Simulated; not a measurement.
# AsF4, BLYP: a self-consistent calculation at fixed positions

Program: an electronic-structure code (development build), plane waves with its own PAW datasets. The system is an isolated atom, molecule or cluster in a periodic box.

## Input

Lengths are in Å, energies in eV and positions fractional. Keys for the starting density, mixing and convergence are left out.

```yaml
crystal:
  lattice:
    - [12.86928, 0.0, 0.0]
    - [0.0, 12.86928, 0.0]
    - [0.0, 0.0, 12.86928]
  atoms:
    - { symbol: As, position: [0.5, 0.5, 0.5] }
    - { symbol: F, position: [0.577649697, 0.577649697, 0.577649697] }
    - { symbol: F, position: [0.577649697, 0.422350303, 0.422350303] }
    - { symbol: F, position: [0.422350303, 0.577649697, 0.422350303] }
    - { symbol: F, position: [0.422350303, 0.422350303, 0.577649697] }
kpoints:
  mp_grid: { grid: [1, 1, 1], shift: [0.0, 0.0, 0.0] }
magnetization:
  spin_polarized: false
scf:
  occupations: { method: fermi_dirac, width: 0.0116 }
  lower_state_search: "off"
hamiltonian:
  pseudopotentials: { kind: paw }
  xc: blyp
total_charge: 1
basis:
  ecutwfc: 420
```

## Result

- Free energy: -8100.0109 eV per cell, -1620.0022 eV per atom (its zero depends on the PAW datasets)
- Energy extrapolated to zero smearing: -8100.0109 eV per cell
- Valence electrons: 42
- k-points at the start of the run: 1
- Spin: not polarised

Electrons near each atom are the smooth valence density's integral over a sphere (radii in Å: As 1.40, F 0.96). The spheres may overlap, only waves up to 11 Å⁻¹ are summed, and the values aren't ionic charges.

| Atom | Electrons |
|---|---|
| As 1 | 15.82 |
| F 2 | 6.62 |
| F 3 | 6.62 |
| F 4 | 6.62 |
| F 5 | 6.62 |

Long-wave Fourier components of the smooth valence density, as its integral over the cell times exp(-iG·r), in electrons:

| h k l | d, Å | Re | Im |
|---|---|---|---|
| 0 0 1 | 12.869 | -38.0 | 0.00 |
| 0 1 0 | 12.869 | -38.0 | 0.00 |
| 1 0 0 | 12.869 | -38.0 | 0.00 |
| 0 1 1 | 9.100 | 34.5 | 0.00 |
| 0 1 -1 | 9.100 | 34.5 | 0.00 |
| 1 0 1 | 9.100 | 34.5 | 0.00 |
| 1 0 -1 | 9.100 | 34.5 | 0.00 |
| 1 1 0 | 9.100 | 34.5 | 0.00 |
| 1 -1 0 | 9.100 | 34.5 | 0.00 |
| 1 1 1 | 7.430 | -31.5 | -2.75 |
| 1 1 -1 | 7.430 | -31.5 | 2.75 |
| 1 -1 1 | 7.430 | -31.5 | 2.75 |
| 1 -1 -1 | 7.430 | -31.5 | -2.75 |
| 0 0 2 | 6.435 | 27.5 | 0.00 |

This state isn't known to be the ground state.
